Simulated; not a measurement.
# BaMoAs2O8, r2SCAN: a self-consistent calculation at fixed positions

Program: an electronic-structure code (development build), plane waves with its own PAW datasets. The cell is a slab in vacuum. It was generated, and needn't be a real material.

## Input

Lengths are in Å, energies in eV and positions fractional. Keys for the starting density, mixing and convergence are left out.

```yaml
crystal:
  lattice:
    - [5.097831, 0.0, 0.0]
    - [2.120323, 4.633144, 0.0]
    - [0.0, 0.0, 23.87986564]
  atoms:
    - { symbol: Ba, position: [0.08716, 0.062305, 0.59478232] }
    - { symbol: Mo, position: [0.011444, 0.054683, 0.43073043] }
    - { symbol: As, position: [0.681127, 0.620607, 0.49657919] }
    - { symbol: As, position: [0.37407, 0.389217, 0.3559484] }
    - { symbol: O, position: [0.376802, 0.751534, 0.49017053] }
    - { symbol: O, position: [0.23186, 0.73727, 0.37020055] }
    - { symbol: O, position: [0.69155, 0.239107, 0.36662015] }
    - { symbol: O, position: [0.770574, 0.312926, 0.49395041] }
    - { symbol: O, position: [0.851143, 0.773797, 0.44559285] }
    - { symbol: O, position: [0.265842, 0.219906, 0.40544155] }
    - { symbol: O, position: [0.737393, 0.733648, 0.5635133] }
    - { symbol: O, position: [0.424049, 0.36085, 0.6440516] }
kpoints:
  mp_grid: { grid: [4, 4, 1], shift: [0.5, 0.0, 0.0] }
magnetization:
  spin_polarized: false
scf:
  occupations: { method: fermi_dirac }
  lower_state_search: "off"
hamiltonian:
  pseudopotentials: { kind: paw }
  xc: r2scan
efield:
  axis: 3
  dipole_correction: true
basis:
  ecutwfc: 500
```

## Result

- Free energy: -25199.2453 eV per cell, -2099.9371 eV per atom (its zero depends on the PAW datasets)
- Energy extrapolated to zero smearing: -25199.0567 eV per cell
- Valence electrons: 102
- k-points at the start of the run: 8
- Spin: not polarised

Electrons near each atom are the smooth valence density's integral over a sphere (radii in Å: Ba 1.40, Mo 1.40, As 1.40, O 0.95). The spheres may overlap, only waves up to 11 Å⁻¹ are summed, and the values aren't ionic charges.

| Atom | Electrons |
|---|---|
| Ba 1 | 7.24 |
| Mo 2 | 12.71 |
| As 3 | 18.75 |
| As 4 | 17.07 |
| O 5 | 6.28 |
| O 6 | 5.83 |
| O 7 | 6.06 |
| O 8 | 6.26 |
| O 9 | 5.73 |
| O 10 | 5.85 |
| O 11 | 5.68 |
| O 12 | 5.31 |

Long-wave Fourier components of the smooth valence density, as its integral over the cell times exp(-iG·r), in electrons:

| h k l | d, Å | Re | Im |
|---|---|---|---|
| 0 0 1 | 23.880 | -84.4 | -20.0 |
| 0 0 2 | 11.940 | 43.1 | 28.5 |
| 0 0 3 | 7.960 | -3.44 | -22.2 |
| 0 0 4 | 5.970 | -14.0 | 8.04 |
| 0 0 5 | 4.776 | 6.85 | 3.03 |
| 1 0 0 | 4.636 | -5.47 | 1.62 |
| 0 1 0 | 4.633 | -7.28 | -3.38 |
| 1 0 1 | 4.551 | -5.24 | -5.16 |
| 1 0 -1 | 4.551 | 8.88 | -8.33 |
| 0 1 1 | 4.548 | -1.63 | 0.43 |
| 0 1 -1 | 4.548 | 10.4 | -4.82 |
| 1 0 2 | 4.321 | 15.0 | 17.8 |
| 1 0 -2 | 4.321 | -4.35 | 18.4 |
| 0 1 2 | 4.319 | 9.65 | 12.8 |

This state isn't known to be the ground state.
